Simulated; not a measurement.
# Sn3Rh3Tm3, PBE: a self-consistent calculation at fixed positions

Program: an electronic-structure code (development build), plane waves with its own PAW datasets. The cell is strained, with displaced atoms. It was generated, and needn't be a real material.

## Input

Lengths are in Å, energies in eV and positions fractional. Keys for the starting density, mixing and convergence are left out.

```yaml
crystal:
  lattice:
    - [3.672008, 6.519656, 0.087355]
    - [-3.672264, 6.519804, 0.129826]
    - [-0.020793, 0.061389, 3.586992]
  atoms:
    - { symbol: Sn, position: [0.734583, 0.253749, 0.490684] }
    - { symbol: Sn, position: [0.283294, 0.970534, 0.478146] }
    - { symbol: Sn, position: [0.98889, 0.707878, 0.576395] }
    - { symbol: Rh, position: [0.327905, 0.317194, 0.606733] }
    - { symbol: Rh, position: [0.638441, 0.695472, 0.493056] }
    - { symbol: Tm, position: [0.376123, 0.603366, 0.969265] }
    - { symbol: Tm, position: [0.614863, 0.001759, 0.000268] }
    - { symbol: Tm, position: [0.010923, 0.400643, 0.020653] }
    - { symbol: Rh, position: [0.009375, 0.972972, 0.022661] }
kpoints:
  mp_grid: { grid: [3, 3, 5], shift: [0.0, 0.0, 0.0] }
magnetization:
  spin_polarized: false
scf:
  occupations: { method: fermi_dirac }
  lower_state_search: "off"
hamiltonian:
  pseudopotentials: { kind: paw }
  xc: pbe
basis:
  ecutwfc: 420
```

## Result

- Free energy: -76019.6263 eV per cell, -8446.6251 eV per atom (its zero depends on the PAW datasets)
- Energy extrapolated to zero smearing: -76019.0722 eV per cell
- Valence electrons: 162
- k-points at the start of the run: 23
- Spin: not polarised

Electrons near each atom are the smooth valence density's integral over a sphere (radii in Å: Sn 1.40, Rh 1.40, Tm 1.40). The spheres may overlap, only waves up to 11 Å⁻¹ are summed, and the values aren't ionic charges.

| Atom | Electrons |
|---|---|
| Sn 1 | 12.44 |
| Sn 2 | 12.62 |
| Sn 3 | 12.63 |
| Rh 4 | 16.51 |
| Rh 5 | 16.49 |
| Tm 6 | 21.12 |
| Tm 7 | 21.17 |
| Tm 8 | 21.13 |
| Rh 9 | 16.51 |

Long-wave Fourier components of the smooth valence density, as its integral over the cell times exp(-iG·r), in electrons:

| h k l | d, Å | Re | Im |
|---|---|---|---|
| 1 1 0 | 6.517 | -6.55 | 6.42 |
| 1 0 0 | 6.399 | -3.04 | -3.93 |
| 0 1 0 | 6.397 | -0.49 | 5.07 |
| 2 1 0 | 3.740 | -1.89 | -14.1 |
| 1 2 0 | 3.739 | 9.20 | 16.6 |
| 1 -1 0 | 3.672 | -3.05 | 21.4 |
| 0 0 1 | 3.585 | 14.8 | 8.95 |
| 2 2 0 | 3.259 | 20.7 | 0.23 |
| 2 0 0 | 3.199 | 13.7 | -2.23 |
| 0 2 0 | 3.199 | 12.2 | 3.69 |
| 1 1 1 | 3.187 | -5.80 | 6.61 |
| 0 1 1 | 3.164 | 2.59 | -8.22 |
| 1 0 1 | 3.136 | 17.6 | -8.36 |
| 1 0 -1 | 3.119 | 2.41 | 0.87 |

This state isn't known to be the ground state.
